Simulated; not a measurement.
# Si4Sr2Pd4, a composed functional: a self-consistent calculation at fixed positions

Program: an electronic-structure code (development build), plane waves with its own PAW datasets. The cell is strained, with displaced atoms. It was generated, and needn't be a real material.

## Input

Lengths are in Å, energies in eV and positions fractional. Keys for the starting density, mixing and convergence are left out.

```yaml
crystal:
  lattice:
    - [-2.256101, 2.185311, 4.945983]
    - [4.310299, -0.096403, -0.046042]
    - [2.063295, 6.45221, -4.98486]
  atoms:
    - { symbol: Si, position: [0.025426, 0.358458, 0.309183] }
    - { symbol: Si, position: [0.568644, 0.359804, 0.807055] }
    - { symbol: Si, position: [0.45261, 0.649068, 0.177449] }
    - { symbol: Si, position: [0.923413, 0.603527, 0.661025] }
    - { symbol: Sr, position: [0.029655, 0.005932, 0.028087] }
    - { symbol: Sr, position: [0.549739, 0.029746, 0.518527] }
    - { symbol: Pd, position: [0.13071, 0.231502, 0.629214] }
    - { symbol: Pd, position: [0.638262, 0.258602, 0.143081] }
    - { symbol: Pd, position: [0.355183, 0.763821, 0.866559] }
    - { symbol: Pd, position: [0.889402, 0.792141, 0.373716] }
kpoints:
  mp_grid: { grid: [4, 5, 3], shift: [0.0, 0.5, 0.5] }
magnetization:
  spin_polarized: false
scf:
  occupations: { method: gaussian, width: 0.2688 }
  lower_state_search: "off"
hamiltonian:
  pseudopotentials: { kind: paw }
  xc: { exchange: rpbe, correlation: pbe }
basis:
  ecutwfc: 420
```

## Result

- Free energy: -37585.4080 eV per cell, -3758.5408 eV per atom (its zero depends on the PAW datasets)
- Energy extrapolated to zero smearing: -37585.3048 eV per cell
- Valence electrons: 108
- k-points at the start of the run: 31
- Spin: not polarised

Electrons near each atom are the smooth valence density's integral over a sphere (radii in Å: Si 1.40, Sr 1.40, Pd 1.40). The spheres may overlap, only waves up to 11 Å⁻¹ are summed, and the values aren't ionic charges.

| Atom | Electrons |
|---|---|
| Si 1 | 3.87 |
| Si 2 | 3.46 |
| Si 3 | 3.53 |
| Si 4 | 3.68 |
| Sr 5 | 8.12 |
| Sr 6 | 8.17 |
| Pd 7 | 17.50 |
| Pd 8 | 17.63 |
| Pd 9 | 17.45 |
| Pd 10 | 17.69 |

Long-wave Fourier components of the smooth valence density, as its integral over the cell times exp(-iG·r), in electrons:

| h k l | d, Å | Re | Im |
|---|---|---|---|
| 0 0 1 | 7.936 | -2.08 | -1.10 |
| 1 0 0 | 5.206 | 3.18 | 0.23 |
| 1 0 -1 | 4.932 | -47.3 | -1.42 |
| 1 -1 -1 | 3.978 | 1.98 | 0.30 |
| 0 0 2 | 3.968 | 1.23 | -3.98 |
| 1 0 1 | 3.939 | 10.8 | -5.42 |
| 0 1 0 | 3.916 | 12.7 | -2.05 |
| 1 -1 0 | 3.860 | 0.10 | -1.96 |
| 0 1 1 | 3.702 | -3.97 | 1.08 |
| 1 0 -2 | 3.602 | 0.21 | -1.21 |
| 0 1 -1 | 3.347 | -1.67 | 2.02 |
| 1 -1 -2 | 3.315 | 3.21 | 2.79 |
| 1 -1 1 | 3.119 | -33.1 | -3.83 |
| 0 1 2 | 2.982 | -33.1 | 2.41 |

This state isn't known to be the ground state.
